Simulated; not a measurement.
# Yb4Sn2Bi4, PBE: a self-consistent calculation at fixed positions

Program: an electronic-structure code (development build), plane waves with its own PAW datasets. The cell is a known structure type with other elements put in, then strained and with its atoms displaced. It was generated, and needn't be a real material.

## Input

Lengths are in Å, energies in eV and positions fractional. Keys for the starting density, mixing and convergence are left out.

```yaml
crystal:
  lattice:
    - [7.80657, -0.057653, -0.065477]
    - [-0.057653, 7.386855, 0.067047]
    - [-0.039136, 0.040074, 4.7155]
  atoms:
    - { symbol: Yb, position: [0.186723, 0.692065, 0.478522] }
    - { symbol: Yb, position: [0.328405, 0.172636, 0.403124] }
    - { symbol: Yb, position: [0.856554, 0.353404, 0.476684] }
    - { symbol: Yb, position: [0.684825, 0.840879, 0.487777] }
    - { symbol: Sn, position: [0.995442, 0.966286, 0.975874] }
    - { symbol: Sn, position: [0.466387, 0.491925, 0.045224] }
    - { symbol: Bi, position: [0.317606, 0.867676, 0.058574] }
    - { symbol: Bi, position: [0.133933, 0.327122, 0.016853] }
    - { symbol: Bi, position: [0.589634, 0.133783, 0.02431] }
    - { symbol: Bi, position: [0.870086, 0.630707, 0.972528] }
kpoints:
  mp_grid: { grid: [3, 3, 4], shift: [0.5, 0.0, 0.5] }
magnetization:
  spin_polarized: false
scf:
  occupations: { method: fermi_dirac }
  lower_state_search: "off"
hamiltonian:
  pseudopotentials: { kind: paw }
  xc: pbe
basis:
  ecutwfc: 420
```

## Result

- Free energy: -116813.4060 eV per cell, -11681.3406 eV per atom (its zero depends on the PAW datasets)
- Energy extrapolated to zero smearing: -116813.2509 eV per cell
- Valence electrons: 184
- k-points at the start of the run: 18
- Spin: not polarised

Electrons near each atom are the smooth valence density's integral over a sphere (radii in Å: Yb 1.40, Sn 1.40, Bi 1.40). The spheres may overlap, only waves up to 11 Å⁻¹ are summed, and the values aren't ionic charges.

| Atom | Electrons |
|---|---|
| Yb 1 | 22.22 |
| Yb 2 | 22.37 |
| Yb 3 | 22.06 |
| Yb 4 | 22.03 |
| Sn 5 | 12.48 |
| Sn 6 | 12.34 |
| Bi 7 | 13.29 |
| Bi 8 | 13.18 |
| Bi 9 | 13.11 |
| Bi 10 | 13.11 |

Long-wave Fourier components of the smooth valence density, as its integral over the cell times exp(-iG·r), in electrons:

| h k l | d, Å | Re | Im |
|---|---|---|---|
| 1 0 0 | 7.805 | 4.57 | -9.92 |
| 0 1 0 | 7.385 | 3.34 | 1.99 |
| 1 -1 0 | 5.405 | -13.6 | -8.29 |
| 1 1 0 | 5.325 | -19.6 | 1.39 |
| 0 0 1 | 4.715 | -10.8 | -25.2 |
| 1 0 -1 | 4.065 | 11.5 | -17.0 |
| 1 0 1 | 4.006 | -16.1 | 4.40 |
| 0 1 1 | 4.005 | -7.18 | -8.55 |
| 0 1 -1 | 3.943 | 11.5 | -2.08 |
| 2 0 0 | 3.902 | -25.7 | 10.0 |
| 0 2 0 | 3.693 | -26.3 | 10.2 |
| 1 -1 -1 | 3.596 | 27.8 | -10.1 |
| 1 1 1 | 3.532 | 14.2 | 11.8 |
| 1 1 -1 | 3.527 | 18.5 | -1.12 |

This state isn't known to be the ground state.
